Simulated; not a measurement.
# TeNa2, a composed functional: a self-consistent calculation at fixed positions

Program: an electronic-structure code (development build), plane waves with its own PAW datasets. The cell is a crystal's, with a point defect. It was generated, and needn't be a real material.

## Input

Lengths are in Å, energies in eV and positions fractional. Keys for the starting density, mixing and convergence are left out.

```yaml
crystal:
  lattice:
    - [0.00576, 3.590561, 3.5363]
    - [3.593926, 0.006409, 3.535651]
    - [3.636279, 3.632265, -0.035944]
  atoms:
    - { symbol: Te, position: [0.216884, 0.283591, 0.264986] }
    - { symbol: Na, position: [0.719817, 0.739461, 0.807203] }
    - { symbol: Na, position: [0.990544, 0.021891, 0.011459] }
kpoints:
  mp_grid: { grid: [4, 4, 4], shift: [0.5, 0.5, 0.0] }
magnetization:
  spin_polarized: false
scf:
  occupations: { method: fermi_dirac, width: 0.0888 }
  lower_state_search: "off"
hamiltonian:
  pseudopotentials: { kind: paw }
  xc: { exchange: rpbe, correlation: lyp }
basis:
  ecutwfc: 420
```

## Result

- Free energy: -9967.4540 eV per cell, -3322.4847 eV per atom (its zero depends on the PAW datasets)
- Energy extrapolated to zero smearing: -9967.4540 eV per cell
- Valence electrons: 34
- k-points at the start of the run: 32
- Spin: not polarised

Electrons near each atom are the smooth valence density's integral over a sphere (radii in Å: Te 1.40, Na 1.40). The spheres may overlap, only waves up to 11 Å⁻¹ are summed, and the values aren't ionic charges.

| Atom | Electrons |
|---|---|
| Te 1 | 14.17 |
| Na 2 | 8.17 |
| Na 3 | 8.31 |

Long-wave Fourier components of the smooth valence density, as its integral over the cell times exp(-iG·r), in electrons:

| h k l | d, Å | Re | Im |
|---|---|---|---|
| 0 0 1 | 4.193 | 8.87 | -5.63 |
| 1 1 1 | 4.137 | 7.70 | 3.49 |
| 1 0 0 | 4.129 | 8.45 | -4.03 |
| 0 1 0 | 4.128 | 4.30 | -5.36 |
| 0 1 1 | 3.612 | -10.2 | 3.85 |
| 1 0 1 | 3.608 | -10.7 | -0.13 |
| 1 1 0 | 3.554 | -10.5 | -2.30 |
| 1 1 2 | 2.570 | 19.5 | -5.66 |
| 1 0 -1 | 2.546 | 19.0 | 6.40 |
| 0 1 -1 | 2.544 | 19.7 | 1.23 |
| 1 -1 0 | 2.536 | 19.4 | 5.17 |
| 1 2 1 | 2.520 | 19.5 | -4.35 |
| 2 1 1 | 2.519 | 20.0 | 0.84 |
| 0 1 2 | 2.191 | 4.55 | 0.03 |

This state isn't known to be the ground state.
